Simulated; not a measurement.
# Re8Dy4, PBE: a self-consistent calculation at fixed positions

Program: an electronic-structure code (development build), plane waves with its own PAW datasets. The cell is a known structure type with other elements put in, at an estimated volume. It was generated, and needn't be a real material.

## Input

Lengths are in Å, energies in eV and positions fractional. Keys for the starting density, mixing and convergence are left out.

```yaml
crystal:
  lattice:
    - [5.47087, 0.0, 0.0]
    - [-2.735435, 4.737912, 0.0]
    - [0.0, 0.0, 8.917798]
  atoms:
    - { symbol: Re, position: [0.0, 0.0, 0.0] }
    - { symbol: Re, position: [0.0, 0.0, 0.5] }
    - { symbol: Dy, position: [0.3333, 0.6667, 0.063] }
    - { symbol: Dy, position: [0.6666, 0.3333, 0.563] }
    - { symbol: Dy, position: [0.3333, 0.6667, 0.437] }
    - { symbol: Dy, position: [0.6667, 0.3334, 0.937] }
    - { symbol: Re, position: [0.833, 0.666, 0.25] }
    - { symbol: Re, position: [0.167, 0.833, 0.75] }
    - { symbol: Re, position: [0.334, 0.167, 0.25] }
    - { symbol: Re, position: [0.167, 0.334, 0.75] }
    - { symbol: Re, position: [0.833, 0.167, 0.25] }
    - { symbol: Re, position: [0.666, 0.833, 0.75] }
kpoints:
  mp_grid: { grid: [4, 4, 2], shift: [0.0, 0.0, 0.0] }
magnetization:
  spin_polarized: false
scf:
  occupations: { method: fermi_dirac, width: 0.0478 }
  lower_state_search: "off"
hamiltonian:
  pseudopotentials: { kind: paw }
  xc: pbe
basis:
  ecutwfc: 420
```

## Result

- Free energy: -129351.4030 eV per cell, -10779.2836 eV per atom (its zero depends on the PAW datasets)
- Energy extrapolated to zero smearing: -129350.8817 eV per cell
- Valence electrons: 200
- k-points at the start of the run: 14
- Spin: not polarised

Electrons near each atom are the smooth valence density's integral over a sphere (radii in Å: Re 1.40, Dy 1.40). The spheres may overlap, only waves up to 11 Å⁻¹ are summed, and the values aren't ionic charges.

| Atom | Electrons |
|---|---|
| Re 1 | 13.66 |
| Re 2 | 13.66 |
| Dy 3 | 17.99 |
| Dy 4 | 17.99 |
| Dy 5 | 17.99 |
| Dy 6 | 17.99 |
| Re 7 | 13.67 |
| Re 8 | 13.67 |
| Re 9 | 13.67 |
| Re 10 | 13.67 |
| Re 11 | 13.67 |
| Re 12 | 13.67 |

Long-wave Fourier components of the smooth valence density, as its integral over the cell times exp(-iG·r), in electrons:

| h k l | d, Å | Re | Im |
|---|---|---|---|
| 1 -1 0 | 4.738 | 2.22 | -0.01 |
| 0 1 0 | 4.738 | 2.23 | 0.01 |
| 1 0 0 | 4.738 | 2.23 | -0.01 |
| 0 0 2 | 4.459 | -0.52 | 0.00 |
| 1 -1 1 | 4.184 | 1.68 | 0.01 |
| 1 -1 -1 | 4.184 | -1.68 | -0.01 |
| 1 0 1 | 4.184 | -1.67 | 0.00 |
| 1 0 -1 | 4.184 | 1.69 | 0.01 |
| 0 1 1 | 4.184 | 1.67 | 0.00 |
| 0 1 -1 | 4.184 | -1.69 | 0.01 |
| 1 -1 2 | 3.247 | -9.69 | -0.01 |
| 1 -1 -2 | 3.247 | -9.69 | -0.01 |
| 1 0 2 | 3.247 | -9.68 | 0.00 |
| 1 0 -2 | 3.247 | -9.68 | -0.01 |

This state isn't known to be the ground state.
